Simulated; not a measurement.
# F12Bi2Tl, r2SCAN: a self-consistent calculation at fixed positions

Program: an electronic-structure code (development build), plane waves with its own PAW datasets. The cell is a known structure type with other elements put in, at an estimated volume. It was generated, and needn't be a real material.

## Input

Lengths are in Å, energies in eV and positions fractional. Keys for the starting density, mixing and convergence are left out.

```yaml
crystal:
  lattice:
    - [5.235621, 0.0, 0.0]
    - [2.358668, 5.076666, 0.0]
    - [0.167393, 2.300091, 8.662445]
  atoms:
    - { symbol: F, position: [0.323, 0.245, 0.223] }
    - { symbol: F, position: [0.677, 0.755, 0.777] }
    - { symbol: F, position: [0.134, 0.789, 0.286] }
    - { symbol: F, position: [0.866, 0.211, 0.714] }
    - { symbol: F, position: [0.682, 0.764, 0.126] }
    - { symbol: F, position: [0.318, 0.236, 0.874] }
    - { symbol: F, position: [0.771, 0.237, 0.37] }
    - { symbol: F, position: [0.229, 0.763, 0.63] }
    - { symbol: Bi, position: [0.7261, 0.01872, 0.22639] }
    - { symbol: Bi, position: [0.2739, 0.98128, 0.77361] }
    - { symbol: F, position: [0.684, 0.773, 0.427] }
    - { symbol: F, position: [0.316, 0.227, 0.573] }
    - { symbol: F, position: [0.8, 0.25, 0.048] }
    - { symbol: F, position: [0.2, 0.75, 0.952] }
    - { symbol: Tl, position: [0.5, 0.5, 0.5] }
kpoints:
  mp_grid: { grid: [4, 4, 2], shift: [0.5, 0.5, 0.5] }
magnetization:
  spin_polarized: false
scf:
  occupations: { method: fermi_dirac }
  lower_state_search: "off"
hamiltonian:
  pseudopotentials: { kind: paw }
  xc: r2scan
basis:
  ecutwfc: 500
```

## Result

- Free energy: -45991.7770 eV per cell, -3066.1185 eV per atom (its zero depends on the PAW datasets)
- Energy extrapolated to zero smearing: -45991.7518 eV per cell
- Valence electrons: 127
- k-points at the start of the run: 16
- Spin: not polarised

Electrons near each atom are the smooth valence density's integral over a sphere (radii in Å: F 0.96, Bi 1.40, Tl 1.40). The spheres may overlap, only waves up to 11 Å⁻¹ are summed, and the values aren't ionic charges.

| Atom | Electrons |
|---|---|
| F 1 | 6.72 |
| F 2 | 6.72 |
| F 3 | 6.75 |
| F 4 | 6.75 |
| F 5 | 6.72 |
| F 6 | 6.72 |
| F 7 | 6.76 |
| F 8 | 6.76 |
| Bi 9 | 13.41 |
| Bi 10 | 13.41 |
| F 11 | 6.77 |
| F 12 | 6.77 |
| F 13 | 6.71 |
| F 14 | 6.71 |
| Tl 15 | 11.24 |

Long-wave Fourier components of the smooth valence density, as its integral over the cell times exp(-iG·r), in electrons:

| h k l | d, Å | Re | Im |
|---|---|---|---|
| 0 0 1 | 8.662 | -7.22 | 0.00 |
| 0 1 0 | 4.907 | 19.7 | 0.00 |
| 0 1 1 | 4.834 | 9.03 | 0.00 |
| 1 0 0 | 4.727 | -14.6 | 0.00 |
| 1 1 0 | 4.506 | 8.71 | 0.00 |
| 0 0 2 | 4.331 | -16.6 | 0.00 |
| 1 0 -1 | 4.324 | -16.3 | 0.00 |
| 1 1 1 | 4.261 | 16.6 | 0.00 |
| 1 0 1 | 3.995 | 33.3 | 0.00 |
| 0 1 -1 | 3.865 | 10.3 | 0.00 |
| 1 1 -1 | 3.778 | -30.6 | 0.00 |
| 0 1 2 | 3.761 | -30.1 | 0.00 |
| 1 1 2 | 3.379 | 12.0 | 0.00 |
| 1 0 -2 | 3.354 | -9.32 | 0.00 |

This state isn't known to be the ground state.
